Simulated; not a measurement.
# Tb2Co2F8, PBE: a self-consistent calculation at fixed positions

Program: an electronic-structure code (development build), plane waves with its own PAW datasets. The cell is a known structure type with other elements put in, then strained and with its atoms displaced. It was generated, and needn't be a real material.

## Input

Lengths are in Å, energies in eV and positions fractional. Keys for the starting density, mixing and convergence are left out.

```yaml
crystal:
  lattice:
    - [-3.788256, 3.802514, 3.279084]
    - [3.794508, -3.808062, 3.292546]
    - [3.811541, 3.831347, -3.285413]
  atoms:
    - { symbol: Tb, position: [0.011082, 0.004742, 0.999318] }
    - { symbol: Tb, position: [0.745072, 0.243447, 0.496223] }
    - { symbol: Co, position: [0.505338, 0.495206, 0.007033] }
    - { symbol: Co, position: [0.248929, 0.747287, 0.497053] }
    - { symbol: F, position: [0.505326, 0.325486, 0.180606] }
    - { symbol: F, position: [0.086629, 0.403846, 0.31934] }
    - { symbol: F, position: [0.132335, 0.322463, 0.798765] }
    - { symbol: F, position: [0.082331, 0.76059, 0.695742] }
    - { symbol: F, position: [0.246757, 0.920841, 0.322227] }
    - { symbol: F, position: [0.66904, 0.491703, 0.815434] }
    - { symbol: F, position: [0.608053, 0.924341, 0.682372] }
    - { symbol: F, position: [0.667098, 0.851817, 0.177126] }
kpoints:
  mp_grid: { grid: [4, 4, 4], shift: [0.0, 0.0, 0.5] }
magnetization:
  spin_polarized: false
scf:
  occupations: { method: fermi_dirac }
  lower_state_search: "off"
hamiltonian:
  pseudopotentials: { kind: paw }
  xc: pbe
basis:
  ecutwfc: 420
```

## Result

- Free energy: -36602.2960 eV per cell, -3050.1913 eV per atom (its zero depends on the PAW datasets)
- Energy extrapolated to zero smearing: -36601.1822 eV per cell
- Valence electrons: 128
- k-points at the start of the run: 32
- Spin: not polarised

Electrons near each atom are the smooth valence density's integral over a sphere (radii in Å: Tb 1.40, Co 1.39, F 0.96). The spheres may overlap, only waves up to 11 Å⁻¹ are summed, and the values aren't ionic charges.

| Atom | Electrons |
|---|---|
| Tb 1 | 16.74 |
| Tb 2 | 16.75 |
| Co 3 | 17.91 |
| Co 4 | 18.05 |
| F 5 | 6.79 |
| F 6 | 6.77 |
| F 7 | 6.72 |
| F 8 | 6.74 |
| F 9 | 6.77 |
| F 10 | 6.75 |
| F 11 | 6.74 |
| F 12 | 6.74 |

Long-wave Fourier components of the smooth valence density, as its integral over the cell times exp(-iG·r), in electrons:

| h k l | d, Å | Re | Im |
|---|---|---|---|
| 0 0 1 | 5.405 | -0.27 | -0.46 |
| 1 -1 0 | 5.372 | -0.53 | -0.69 |
| 0 1 -1 | 4.984 | -1.63 | -2.40 |
| 0 1 0 | 4.977 | -1.13 | 0.88 |
| 1 0 0 | 4.976 | -2.25 | -2.48 |
| 1 0 -1 | 4.968 | -0.78 | -0.22 |
| 1 -1 1 | 3.817 | 62.6 | -2.34 |
| 1 -1 -1 | 3.803 | 62.8 | -2.58 |
| 1 1 -1 | 3.286 | -0.20 | -1.83 |
| 0 1 -2 | 3.034 | -7.28 | 7.68 |
| 1 0 1 | 3.033 | -9.99 | 11.8 |
| 0 1 1 | 3.030 | -9.43 | -8.83 |
| 1 0 -2 | 3.027 | -11.2 | -10.8 |
| 1 -2 1 | 3.025 | -9.01 | -8.75 |

This state isn't known to be the ground state.
